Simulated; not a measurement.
# CZr, HSE06: a self-consistent calculation at fixed positions

Program: an electronic-structure code (development build), plane waves with its own PAW datasets. The cell matches entry 1539492 of the Crystallography Open Database, at 1.046 times its volume per atom.

## Input

Lengths are in Å, energies in eV and positions fractional. Keys for the starting density, mixing and convergence are left out.

```yaml
crystal:
  lattice:
    - [0.0, 2.400397, 2.400397]
    - [2.400397, 0.0, 2.400397]
    - [2.400397, 2.400397, 0.0]
  atoms:
    - { symbol: C, position: [0.0, 0.0, 0.0] }
    - { symbol: Zr, position: [0.5, 0.5, 0.5] }
kpoints:
  mp_grid: { grid: [4, 4, 4], shift: [0, 0, 0] }
magnetization:
  spin_polarized: false
scf:
  occupations: { method: fermi_dirac, width: 0.0517 }
hamiltonian:
  pseudopotentials: { kind: paw }
  xc: hse06
basis:
  ecutwfc: 420
```

## Result

The hybrid ran on the mesh above. Its free energy and density were then corrected to a 6×6×6 mesh, by adding the change that a PBE run showed between the two meshes.

- Free energy: -4438.7952 eV per cell, -2219.3976 eV per atom (its zero depends on the PAW datasets)
- Valence electrons: 16
- k-points at the start of the run: 8
- Spin: not polarised

Electrons near each atom are the smooth valence density's integral over a sphere (radii in Å: C 1.06, Zr 1.40). The spheres may overlap, only waves up to 11 Å⁻¹ are summed, and the values aren't ionic charges.

| Atom | Electrons |
|---|---|
| C 1 | 3.78 |
| Zr 2 | 10.06 |

Long-wave Fourier components of the smooth valence density, as its integral over the cell times exp(-iG·r), in electrons:

| h k l | d, Å | Re | Im |
|---|---|---|---|
| 0 0 1 | 2.772 | -3.10 | 0.00 |
| 0 1 0 | 2.772 | -3.10 | 0.00 |
| 1 0 0 | 2.772 | -3.10 | 0.00 |
| 1 1 1 | 2.772 | -3.10 | 0.00 |
| 0 1 1 | 2.400 | 6.12 | 0.00 |
| 1 0 1 | 2.400 | 6.12 | 0.00 |
| 1 1 0 | 2.400 | 6.12 | 0.00 |
| 0 1 -1 | 1.697 | 2.80 | 0.00 |
| 1 0 -1 | 1.697 | 2.80 | 0.00 |
| 1 1 2 | 1.697 | 2.80 | 0.00 |
| 1 2 1 | 1.697 | 2.80 | 0.00 |
| 1 -1 0 | 1.697 | 2.80 | 0.00 |
| 2 1 1 | 1.697 | 2.80 | 0.00 |
| 0 1 2 | 1.448 | -0.95 | 0.00 |

This state isn't known to be the ground state.
